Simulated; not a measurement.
# Sn2As4SFe, r2SCAN: a self-consistent calculation at fixed positions

Program: an electronic-structure code (development build), plane waves with its own PAW datasets. The cell is a crystal's, with a point defect. It was generated, and needn't be a real material.

## Input

Lengths are in Å, energies in eV and positions fractional. Keys for the starting density, mixing and convergence are left out.

```yaml
crystal:
  lattice:
    - [0.005967, 5.926557, -0.025067]
    - [5.899966, 0.005967, -0.054019]
    - [3.006986, 2.991329, -5.949356]
  atoms:
    - { symbol: Sn, position: [0.518925, 0.477203, 0.004544] }
    - { symbol: Sn, position: [0.311593, 0.76577, 0.493649] }
    - { symbol: As, position: [0.343913, 0.308809, 0.76474] }
    - { symbol: As, position: [0.650156, 0.191134, 0.168911] }
    - { symbol: As, position: [0.826052, 0.899077, 0.748187] }
    - { symbol: As, position: [0.039193, 0.653791, 0.288149] }
    - { symbol: S, position: [0.048259, 0.032197, 0.96639] }
    - { symbol: Fe, position: [0.758748, 0.21799, 0.537054] }
kpoints:
  mp_grid: { grid: [4, 4, 3], shift: [0.0, 0.0, 0.0] }
magnetization:
  spin_polarized: false
scf:
  occupations: { method: cold, width: 0.1003 }
  lower_state_search: "off"
hamiltonian:
  pseudopotentials: { kind: paw }
  xc: r2scan
basis:
  ecutwfc: 500
```

## Result

- Free energy: -36918.3519 eV per cell, -4614.7940 eV per atom (its zero depends on the PAW datasets)
- Energy extrapolated to zero smearing: -36918.3550 eV per cell
- Valence electrons: 110
- k-points at the start of the run: 26
- Spin: not polarised

Electrons near each atom are the smooth valence density's integral over a sphere (radii in Å: Sn 1.40, As 1.40, S 1.32, Fe 1.40). The spheres may overlap, only waves up to 11 Å⁻¹ are summed, and the values aren't ionic charges.

| Atom | Electrons |
|---|---|
| Sn 1 | 12.82 |
| Sn 2 | 12.13 |
| As 3 | 14.52 |
| As 4 | 14.69 |
| As 5 | 14.36 |
| As 6 | 13.88 |
| S 7 | 5.66 |
| Fe 8 | 15.74 |

Long-wave Fourier components of the smooth valence density, as its integral over the cell times exp(-iG·r), in electrons:

| h k l | d, Å | Re | Im |
|---|---|---|---|
| 0 0 1 | 5.909 | -5.00 | 5.53 |
| 0 1 1 | 5.317 | 0.58 | 0.86 |
| 1 0 1 | 5.316 | -9.11 | -3.71 |
| 1 0 0 | 5.280 | -6.75 | 11.8 |
| 0 1 0 | 5.240 | 0.29 | -11.0 |
| 1 1 1 | 4.185 | -6.81 | -2.88 |
| 1 -1 0 | 4.177 | -7.22 | -5.03 |
| 1 1 2 | 3.446 | 41.9 | -49.4 |
| 1 -1 -1 | 3.422 | 41.9 | -43.6 |
| 1 -1 1 | 3.400 | 16.9 | 27.2 |
| 1 1 0 | 3.385 | 25.8 | 35.2 |
| 0 1 2 | 3.304 | -21.0 | -8.98 |
| 1 0 2 | 3.293 | 3.30 | 9.86 |
| 1 0 -1 | 3.268 | -10.9 | 4.77 |

This state isn't known to be the ground state.
